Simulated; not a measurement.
# Hg2Gd2Cs2Se6, PBE: a self-consistent calculation at fixed positions

Program: an electronic-structure code (development build), plane waves with its own PAW datasets. The cell is disordered. It was generated, and needn't be a real material.

## Input

Lengths are in Å, energies in eV and positions fractional. Keys for the starting density, mixing and convergence are left out.

```yaml
crystal:
  lattice:
    - [7.596419, -0.715115, -0.798222]
    - [0.318594, 8.73185, 0.188676]
    - [0.140095, 0.035964, 5.612012]
  atoms:
    - { symbol: Hg, position: [0.653243, 0.248949, 0.865865] }
    - { symbol: Hg, position: [0.100253, 0.707924, 0.795095] }
    - { symbol: Gd, position: [0.387, 0.486093, 0.022448] }
    - { symbol: Gd, position: [0.968002, 0.3432, 0.544196] }
    - { symbol: Cs, position: [0.671178, 0.688087, 0.537514] }
    - { symbol: Cs, position: [0.071858, 0.056306, 0.06908] }
    - { symbol: Se, position: [0.573871, 0.229857, 0.329734] }
    - { symbol: Se, position: [0.579795, 0.945148, 0.949693] }
    - { symbol: Se, position: [0.915918, 0.485661, 0.032195] }
    - { symbol: Se, position: [0.134673, 0.645575, 0.33105] }
    - { symbol: Se, position: [0.329569, 0.199141, 0.637171] }
    - { symbol: Se, position: [0.31237, 0.90019, 0.542379] }
kpoints:
  mp_grid: { grid: [3, 2, 3], shift: [0.0, 0.0, 0.5] }
magnetization:
  spin_polarized: false
scf:
  occupations: { method: fermi_dirac }
  lower_state_search: "off"
hamiltonian:
  pseudopotentials: { kind: paw }
  xc: pbe
basis:
  ecutwfc: 420
```

## Result

- Free energy: -90438.1657 eV per cell, -7536.5138 eV per atom (its zero depends on the PAW datasets)
- Energy extrapolated to zero smearing: -90437.1829 eV per cell
- Valence electrons: 190
- k-points at the start of the run: 10
- Spin: not polarised

Electrons near each atom are the smooth valence density's integral over a sphere (radii in Å: Hg 1.40, Gd 1.40, Cs 1.40, Se 1.40). The spheres may overlap, only waves up to 11 Å⁻¹ are summed, and the values aren't ionic charges.

| Atom | Electrons |
|---|---|
| Hg 1 | 18.68 |
| Hg 2 | 18.66 |
| Gd 3 | 15.80 |
| Gd 4 | 15.82 |
| Cs 5 | 6.70 |
| Cs 6 | 6.69 |
| Se 7 | 14.92 |
| Se 8 | 14.84 |
| Se 9 | 14.99 |
| Se 10 | 15.00 |
| Se 11 | 14.99 |
| Se 12 | 14.86 |

Long-wave Fourier components of the smooth valence density, as its integral over the cell times exp(-iG·r), in electrons:

| h k l | d, Å | Re | Im |
|---|---|---|---|
| 0 1 0 | 8.722 | -17.1 | -16.2 |
| 1 0 0 | 7.635 | -5.60 | -16.4 |
| 1 -1 0 | 5.915 | -61.0 | -27.5 |
| 0 0 1 | 5.594 | 7.19 | 21.5 |
| 1 1 0 | 5.588 | -3.55 | 23.5 |
| 0 1 1 | 4.762 | -10.0 | 13.5 |
| 1 0 -1 | 4.691 | -11.4 | 23.6 |
| 0 1 -1 | 4.658 | -13.4 | -9.57 |
| 0 2 0 | 4.361 | -20.6 | -0.50 |
| 1 0 1 | 4.353 | -4.94 | 21.0 |
| 1 -1 -1 | 4.231 | -6.29 | 16.3 |
| 1 1 -1 | 4.039 | 4.34 | 30.8 |
| 1 -1 1 | 3.916 | 10.5 | 6.49 |
| 1 -2 0 | 3.884 | 14.7 | 3.78 |

This state isn't known to be the ground state.
